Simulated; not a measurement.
# Cl10Nb4, a composed functional: a self-consistent calculation at fixed positions

Program: an electronic-structure code (development build), plane waves with its own PAW datasets. The cell is a known structure type with other elements put in, at an estimated volume. It was generated, and needn't be a real material.

## Input

Lengths are in Å, energies in eV and positions fractional. Keys for the starting density, mixing and convergence are left out.

```yaml
crystal:
  lattice:
    - [0.0, 0.0, 6.48800611]
    - [1.91943893, -7.13852184, 0.0]
    - [8.46232759, 0.0, 3.24400356]
  atoms:
    - { symbol: Cl, position: [0.665, 0.969, 0.778] }
    - { symbol: Cl, position: [0.443, 0.531, 0.222] }
    - { symbol: Cl, position: [0.335, 0.031, 0.222] }
    - { symbol: Cl, position: [0.557, 0.469, 0.778] }
    - { symbol: Cl, position: [0.131, 0.625, 0.59] }
    - { symbol: Cl, position: [0.721, 0.875, 0.41] }
    - { symbol: Cl, position: [0.869, 0.375, 0.41] }
    - { symbol: Cl, position: [0.279, 0.125, 0.59] }
    - { symbol: Cl, position: [0.099, 0.75, 0.0] }
    - { symbol: Cl, position: [0.901, 0.25, 0.0] }
    - { symbol: Nb, position: [0.098, 0.751, 0.28] }
    - { symbol: Nb, position: [0.378, 0.749, 0.72] }
    - { symbol: Nb, position: [0.902, 0.249, 0.72] }
    - { symbol: Nb, position: [0.622, 0.251, 0.28] }
kpoints:
  mp_grid: { grid: [3, 3, 3], shift: [0.0, 0.0, 0.5] }
magnetization:
  spin_polarized: false
scf:
  occupations: { method: fermi_dirac, width: 0.0439 }
  lower_state_search: "off"
hamiltonian:
  pseudopotentials: { kind: paw }
  xc: { exchange: r2scan, correlation: pbe }
basis:
  ecutwfc: 500
```

## Result

- Free energy: -29100.3291 eV per cell, -2078.5949 eV per atom (its zero depends on the PAW datasets)
- Energy extrapolated to zero smearing: -29100.2730 eV per cell
- Valence electrons: 122
- k-points at the start of the run: 10
- Spin: not polarised

Electrons near each atom are the smooth valence density's integral over a sphere (radii in Å: Cl 1.28, Nb 1.40). The spheres may overlap, only waves up to 11 Å⁻¹ are summed, and the values aren't ionic charges.

| Atom | Electrons |
|---|---|
| Cl 1 | 6.27 |
| Cl 2 | 6.27 |
| Cl 3 | 6.27 |
| Cl 4 | 6.27 |
| Cl 5 | 6.24 |
| Cl 6 | 6.24 |
| Cl 7 | 6.24 |
| Cl 8 | 6.24 |
| Cl 9 | 6.26 |
| Cl 10 | 6.26 |
| Nb 11 | 10.98 |
| Nb 12 | 10.98 |
| Nb 13 | 10.98 |
| Nb 14 | 10.98 |

Long-wave Fourier components of the smooth valence density, as its integral over the cell times exp(-iG·r), in electrons:

| h k l | d, Å | Re | Im |
|---|---|---|---|
| 0 0 1 | 8.172 | -12.9 | 0.00 |
| 1 0 0 | 6.030 | 0.33 | 0.00 |
| 1 0 1 | 6.030 | 0.33 | 0.00 |
| 1 1 1 | 4.841 | 29.4 | 0.00 |
| 1 -1 0 | 4.841 | -29.4 | 0.00 |
| 1 1 0 | 4.403 | 24.6 | 0.00 |
| 1 -1 1 | 4.403 | -24.6 | 0.00 |
| 1 0 -1 | 4.172 | 1.84 | 0.00 |
| 1 0 2 | 4.172 | 1.84 | 0.00 |
| 0 0 2 | 4.086 | -32.5 | 0.00 |
| 1 1 2 | 3.962 | -28.4 | 0.00 |
| 1 -1 -1 | 3.962 | 28.4 | 0.00 |
| 0 2 1 | 3.635 | 3.49 | 0.00 |
| 0 2 0 | 3.569 | -24.2 | 0.00 |

This state isn't known to be the ground state.
